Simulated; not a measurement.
# Rh6P4Mg, r2SCAN +U: a self-consistent calculation at fixed positions

Program: an electronic-structure code (development build), plane waves with its own PAW datasets. The cell is a slab in vacuum. It was generated, and needn't be a real material.

## Input

Lengths are in Å, energies in eV and positions fractional. Keys for the starting density, mixing and convergence are left out.

```yaml
crystal:
  lattice:
    - [3.389674, 0.0, 0.0]
    - [-0.076687, 6.830483, 0.0]
    - [0.0, 0.0, 18.47711]
  atoms:
    - { symbol: Rh, position: [0.489635, 0.623472, 0.293416] }
    - { symbol: Rh, position: [0.513825, 0.84944, 0.156602] }
    - { symbol: Rh, position: [0.498257, 0.430017, 0.15167] }
    - { symbol: Rh, position: [0.961442, 0.648971, 0.076703] }
    - { symbol: Rh, position: [0.99365, 0.320404, 0.270522] }
    - { symbol: Rh, position: [0.0045, 0.933248, 0.268561] }
    - { symbol: P, position: [0.023937, 0.638389, 0.205502] }
    - { symbol: Mg, position: [0.968185, 0.123604, 0.096985] }
    - { symbol: P, position: [0.520883, 0.14092, 0.214139] }
    - { symbol: P, position: [0.526429, 0.413908, 0.027144] }
    - { symbol: P, position: [0.478118, 0.868711, 0.034157] }
kpoints:
  mp_grid: { grid: [5, 3, 1], shift: [0.5, 0.5, 0.0] }
magnetization:
  spin_polarized: false
scf:
  occupations: { method: fermi_dirac }
  lower_state_search: "off"
hamiltonian:
  pseudopotentials: { kind: paw }
  xc: r2scan
  hubbard:
    projectors: all-electron-ortho-atomic
    sites: [{ species: Rh, l: d, u_eff: 3.23 }]
basis:
  ecutwfc: 500
```

## Result

- Free energy: -43443.9239 eV per cell, -3949.4476 eV per atom (its zero depends on the PAW datasets)
- Energy extrapolated to zero smearing: -43443.8333 eV per cell
- Valence electrons: 132
- k-points at the start of the run: 8
- Spin: not polarised

Electrons near each atom are the smooth valence density's integral over a sphere (radii in Å: Rh 1.40, P 1.39, Mg 1.40). The spheres may overlap, only waves up to 11 Å⁻¹ are summed, and the values aren't ionic charges.

| Atom | Electrons |
|---|---|
| Rh 1 | 16.44 |
| Rh 2 | 16.99 |
| Rh 3 | 16.84 |
| Rh 4 | 16.78 |
| Rh 5 | 16.53 |
| Rh 6 | 16.53 |
| P 7 | 5.54 |
| Mg 8 | 9.02 |
| P 9 | 5.37 |
| P 10 | 4.49 |
| P 11 | 4.70 |

Eigenvalues of the Hubbard occupation matrices (for one spin):

- Rh 1 4d: 0.76 0.80 0.87 0.93 0.94
- Rh 2 4d: 0.77 0.83 0.87 0.89 0.90
- Rh 3 4d: 0.77 0.84 0.87 0.89 0.90
- Rh 4 4d: 0.72 0.79 0.82 0.89 0.97
- Rh 5 4d: 0.76 0.81 0.87 0.89 0.94
- Rh 6 4d: 0.78 0.80 0.85 0.88 0.95

Long-wave Fourier components of the smooth valence density, as the integral over the cell of the density times exp(-iG·r), in electrons:

| h k l | d, Å | Re | Im |
|---|---|---|---|
| 0 0 1 | 18.477 | 45.3 | -102 |
| 0 0 2 | 9.239 | -43.6 | -43.6 |
| 0 1 0 | 6.830 | -11.9 | 16.0 |
| 0 1 1 | 6.407 | 5.50 | 15.4 |
| 0 1 -1 | 6.407 | -14.6 | 0.53 |
| 0 0 3 | 6.159 | -6.66 | 9.36 |
| 0 1 2 | 5.492 | 5.89 | 3.46 |
| 0 1 -2 | 5.492 | -7.06 | -1.09 |
| 0 0 4 | 4.619 | 7.16 | -24.2 |
| 0 1 3 | 4.574 | 2.47 | 6.24 |
| 0 1 -3 | 4.574 | -10.4 | -2.20 |
| 0 1 4 | 3.826 | 10.4 | 3.31 |
| 0 1 -4 | 3.826 | -3.85 | -10.8 |
| 0 0 5 | 3.695 | -32.8 | -13.0 |

This state isn't known to be the ground state.
